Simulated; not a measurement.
# In4Sr2Pt4, a composed functional: a self-consistent calculation at fixed positions

Program: an electronic-structure code (development build), plane waves with its own PAW datasets. The cell is a known structure type with other elements put in, then strained and with its atoms displaced. It was generated, and needn't be a real material.

## Input

Lengths are in Å, energies in eV and positions fractional. Keys for the starting density, mixing and convergence are left out.

```yaml
crystal:
  lattice:
    - [2.133321, 3.55242, -0.023901]
    - [-2.10086, 3.533679, 0.013553]
    - [-0.160649, -0.025626, 17.77896]
  atoms:
    - { symbol: In, position: [0.309807, 0.35971, 0.169748] }
    - { symbol: In, position: [0.658426, 0.651201, 0.674393] }
    - { symbol: In, position: [0.325729, 0.339689, 0.326996] }
    - { symbol: In, position: [0.646362, 0.669886, 0.820066] }
    - { symbol: Sr, position: [0.030776, 0.939573, 0.998417] }
    - { symbol: Sr, position: [0.010878, 0.018065, 0.493983] }
    - { symbol: Pt, position: [0.335351, 0.343871, 0.612941] }
    - { symbol: Pt, position: [0.6635, 0.673502, 0.125197] }
    - { symbol: Pt, position: [0.39107, 0.315137, 0.894781] }
    - { symbol: Pt, position: [0.655141, 0.691382, 0.373188] }
kpoints:
  mp_grid: { grid: [3, 3, 1], shift: [0, 0, 0] }
magnetization:
  spin_polarized: false
scf:
  occupations: { method: fermi_dirac, width: 0.018 }
hamiltonian:
  pseudopotentials: { kind: paw }
  xc: { preset: r2scan0, exx: 0.349 }
basis:
  ecutwfc: 500
```

## Result

The hybrid ran on the mesh above. Its free energy and density were then corrected to a 5×5×1 mesh, by adding the change that an r2SCAN run showed between the two meshes.

- Free energy: -79686.7781 eV per cell, -7968.6778 eV per atom (its zero depends on the PAW datasets)
- Valence electrons: 144
- k-points at the start of the run: 5
- Spin: not polarised

Electrons near each atom are the smooth valence density's integral over a sphere (radii in Å: In 1.40, Sr 1.40, Pt 1.40). The spheres may overlap, only waves up to 11 Å⁻¹ are summed, and the values aren't ionic charges.

| Atom | Electrons |
|---|---|
| In 1 | 11.70 |
| In 2 | 11.61 |
| In 3 | 11.68 |
| In 4 | 11.52 |
| Sr 5 | 8.04 |
| Sr 6 | 8.00 |
| Pt 7 | 17.12 |
| Pt 8 | 17.21 |
| Pt 9 | 17.12 |
| Pt 10 | 17.21 |

Long-wave Fourier components of the smooth valence density, as its integral over the cell times exp(-iG·r), in electrons:

| h k l | d, Å | Re | Im |
|---|---|---|---|
| 0 0 1 | 17.777 | 0.51 | -2.64 |
| 0 0 2 | 8.888 | -3.93 | -0.27 |
| 0 0 3 | 5.926 | 2.62 | 2.98 |
| 0 0 4 | 4.444 | -54.5 | 2.61 |
| 1 0 0 | 3.649 | -36.4 | -0.56 |
| 0 1 0 | 3.620 | -31.3 | 3.02 |
| 1 0 -1 | 3.586 | -2.91 | 4.26 |
| 1 0 1 | 3.562 | -1.79 | -2.43 |
| 0 1 1 | 3.557 | 4.88 | 1.52 |
| 0 0 5 | 3.555 | -0.93 | 12.8 |
| 1 1 0 | 3.543 | -26.7 | 1.46 |
| 0 1 -1 | 3.538 | -4.71 | 1.10 |
| 1 1 -1 | 3.477 | 4.20 | -2.44 |
| 1 1 1 | 3.473 | -0.65 | 8.51 |

This state isn't known to be the ground state.
